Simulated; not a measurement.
# Sb3CuHf2, a composed functional: a self-consistent calculation at fixed positions

Program: an electronic-structure code (development build), plane waves with its own PAW datasets. The cell matches entry 1526691 of the Crystallography Open Database, at 0.997 times its volume per atom.

## Input

Lengths are in Å, energies in eV and positions fractional. Keys for the starting density, mixing and convergence are left out.

```yaml
crystal:
  lattice:
    - [3.917564, 0.0, 0.0]
    - [0.0, 3.917564, 0.0]
    - [0.0, 0.0, 8.585855]
  atoms:
    - { symbol: Sb, position: [0.5, 0.5, 0.0] }
    - { symbol: Cu, position: [0.0, 0.0, 0.0] }
    - { symbol: Hf, position: [0.0, 0.5, 0.734] }
    - { symbol: Hf, position: [0.5, 0.0, 0.266] }
    - { symbol: Sb, position: [0.0, 0.5, 0.382] }
    - { symbol: Sb, position: [0.5, 0.0, 0.618] }
kpoints:
  mp_grid: { grid: [3, 3, 2], shift: [0, 0, 0] }
magnetization:
  spin_polarized: false
scf:
  occupations: { method: fermi_dirac }
hamiltonian:
  pseudopotentials: { kind: paw }
  xc: { preset: r2scan0, exx: 0.217 }
basis:
  ecutwfc: 500
```

## Result

The hybrid ran on the mesh above. Its free energy and density were then corrected to a 5×5×2 mesh, by adding the change that an r2SCAN run showed between the two meshes.

- Free energy: -57587.4461 eV per cell, -9597.9077 eV per atom (its zero depends on the PAW datasets)
- Valence electrons: 116
- k-points at the start of the run: 6
- Spin: not polarised

Electrons near each atom are the smooth valence density's integral over a sphere (radii in Å: Sb 1.40, Cu 1.40, Hf 1.40). The spheres may overlap, only waves up to 11 Å⁻¹ are summed, and the values aren't ionic charges.

| Atom | Electrons |
|---|---|
| Sb 1 | 13.25 |
| Cu 2 | 18.54 |
| Hf 3 | 23.86 |
| Hf 4 | 23.86 |
| Sb 5 | 13.29 |
| Sb 6 | 13.29 |

Long-wave Fourier components of the smooth valence density, as its integral over the cell times exp(-iG·r), in electrons:

| h k l | d, Å | Re | Im |
|---|---|---|---|
| 0 0 1 | 8.586 | 6.79 | 0.00 |
| 0 0 2 | 4.293 | -11.0 | 0.00 |
| 0 1 0 | 3.918 | 5.32 | 0.00 |
| 1 0 0 | 3.918 | 5.32 | 0.00 |
| 0 1 1 | 3.564 | 5.52 | -24.4 |
| 0 1 -1 | 3.564 | 5.52 | 24.4 |
| 1 0 1 | 3.564 | 5.52 | 24.4 |
| 1 0 -1 | 3.564 | 5.52 | -24.4 |
| 0 1 2 | 2.894 | 5.81 | -10.4 |
| 0 1 -2 | 2.894 | 5.81 | 10.4 |
| 1 0 2 | 2.894 | 5.81 | 10.4 |
| 1 0 -2 | 2.894 | 5.81 | -10.4 |
| 0 0 3 | 2.862 | 43.3 | 0.00 |
| 1 1 0 | 2.770 | -26.9 | 0.00 |

This state isn't known to be the ground state.
